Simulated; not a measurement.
# Be2LuGe2, r2SCAN: a self-consistent calculation at fixed positions

Program: an electronic-structure code (development build), plane waves with its own PAW datasets. The cell is a known structure type with other elements put in, then strained and with its atoms displaced. It was generated, and needn't be a real material.

## Input

Lengths are in Å, energies in eV and positions fractional. Keys for the starting density, mixing and convergence are left out.

```yaml
crystal:
  lattice:
    - [3.967415, -0.07206, 0.020029]
    - [-2.046114, 3.396472, -0.114797]
    - [0.031849, -0.192396, 6.290034]
  atoms:
    - { symbol: Be, position: [0.398208, 0.751575, 0.603649] }
    - { symbol: Be, position: [0.627463, 0.285308, 0.3634] }
    - { symbol: Lu, position: [0.054238, 0.037581, 0.999588] }
    - { symbol: Ge, position: [0.430281, 0.741228, 0.260014] }
    - { symbol: Ge, position: [0.637436, 0.30189, 0.719405] }
kpoints:
  mp_grid: { grid: [5, 5, 3], shift: [0.5, 0.0, 0.0] }
magnetization:
  spin_polarized: false
scf:
  occupations: { method: methfessel_paxton, width: 0.1023 }
  lower_state_search: "off"
hamiltonian:
  pseudopotentials: { kind: paw }
  xc: r2scan
basis:
  ecutwfc: 500
```

## Result

- Free energy: -23535.7910 eV per cell, -4707.1582 eV per atom (its zero depends on the PAW datasets)
- Energy extrapolated to zero smearing: -23535.7914 eV per cell
- Valence electrons: 57
- k-points at the start of the run: 38
- Spin: not polarised

Electrons near each atom are the smooth valence density's integral over a sphere (radii in Å: Be 1.31, Lu 1.40, Ge 1.40). The spheres may overlap, only waves up to 11 Å⁻¹ are summed, and the values aren't ionic charges.

| Atom | Electrons |
|---|---|
| Be 1 | 2.18 |
| Be 2 | 2.19 |
| Lu 3 | 22.94 |
| Ge 4 | 13.46 |
| Ge 5 | 13.35 |

Long-wave Fourier components of the smooth valence density, as its integral over the cell times exp(-iG·r), in electrons:

| h k l | d, Å | Re | Im |
|---|---|---|---|
| 0 0 1 | 6.281 | 17.1 | -0.38 |
| 1 -1 0 | 3.469 | 8.18 | -1.24 |
| 1 0 0 | 3.361 | -0.08 | -2.54 |
| 0 1 0 | 3.354 | 13.8 | -3.72 |
| 0 0 2 | 3.140 | -1.50 | -2.40 |
| 1 -1 1 | 3.088 | 36.0 | -2.04 |
| 0 1 -1 | 3.037 | -0.72 | -0.56 |
| 1 0 -1 | 2.993 | 29.3 | -9.54 |
| 1 -1 -1 | 2.988 | 2.05 | 0.37 |
| 1 0 1 | 2.934 | 7.50 | -4.18 |
| 0 1 1 | 2.886 | 34.5 | -5.20 |
| 1 -1 2 | 2.375 | 18.4 | -1.20 |
| 0 1 -2 | 2.366 | 20.6 | -5.20 |
| 1 0 -2 | 2.322 | 23.3 | -8.30 |

This state isn't known to be the ground state.
